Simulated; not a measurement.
# Pd2SnLa, r2SCAN: a self-consistent calculation at fixed positions

Program: an electronic-structure code (development build), plane waves with its own PAW datasets. The cell is a known structure type with other elements put in, then strained and with its atoms displaced. It was generated, and needn't be a real material.

## Input

Lengths are in Å, energies in eV and positions fractional. Keys for the starting density, mixing and convergence are left out.

```yaml
crystal:
  lattice:
    - [-0.00446, 3.373786, 3.368929]
    - [3.367021, -0.002484, 3.366953]
    - [3.309629, 3.314416, 0.054909]
  atoms:
    - { symbol: Pd, position: [0.251233, 0.268446, 0.241622] }
    - { symbol: Pd, position: [0.728895, 0.764172, 0.757342] }
    - { symbol: Sn, position: [0.511158, 0.495338, 0.493679] }
    - { symbol: La, position: [0.967378, 0.993181, 0.019383] }
kpoints:
  mp_grid: { grid: [5, 5, 5], shift: [0.0, 0.5, 0.0] }
magnetization:
  spin_polarized: false
scf:
  occupations: { method: fermi_dirac }
  lower_state_search: "off"
hamiltonian:
  pseudopotentials: { kind: paw }
  xc: r2scan
basis:
  ecutwfc: 500
```

## Result

- Free energy: -26277.2365 eV per cell, -6569.3091 eV per atom (its zero depends on the PAW datasets)
- Energy extrapolated to zero smearing: -26277.1914 eV per cell
- Valence electrons: 61
- k-points at the start of the run: 63
- Spin: not polarised

Electrons near each atom are the smooth valence density's integral over a sphere (radii in Å: Pd 1.40, Sn 1.40, La 1.40). The spheres may overlap, only waves up to 11 Å⁻¹ are summed, and the values aren't ionic charges.

| Atom | Electrons |
|---|---|
| Pd 1 | 17.49 |
| Pd 2 | 17.49 |
| Sn 3 | 12.44 |
| La 4 | 8.49 |

Long-wave Fourier components of the smooth valence density, as its integral over the cell times exp(-iG·r), in electrons:

| h k l | d, Å | Re | Im |
|---|---|---|---|
| 1 0 0 | 3.884 | -6.11 | 1.76 |
| 0 1 0 | 3.881 | -4.44 | 0.00 |
| 1 1 1 | 3.877 | -3.18 | 0.71 |
| 0 0 1 | 3.793 | -2.77 | -1.07 |
| 1 0 1 | 3.345 | -11.6 | -1.54 |
| 0 1 1 | 3.340 | -11.5 | 2.76 |
| 1 1 0 | 3.340 | -11.7 | 1.83 |
| 1 -1 0 | 2.386 | 27.3 | 2.83 |
| 2 1 1 | 2.384 | 27.4 | 0.79 |
| 1 2 1 | 2.381 | 27.3 | -2.03 |
| 0 1 -1 | 2.343 | 26.8 | -1.63 |
| 1 0 -1 | 2.343 | 26.7 | 1.12 |
| 1 1 2 | 2.341 | 27.0 | -0.37 |
| 2 0 1 | 2.033 | -2.51 | 1.12 |

This state isn't known to be the ground state.
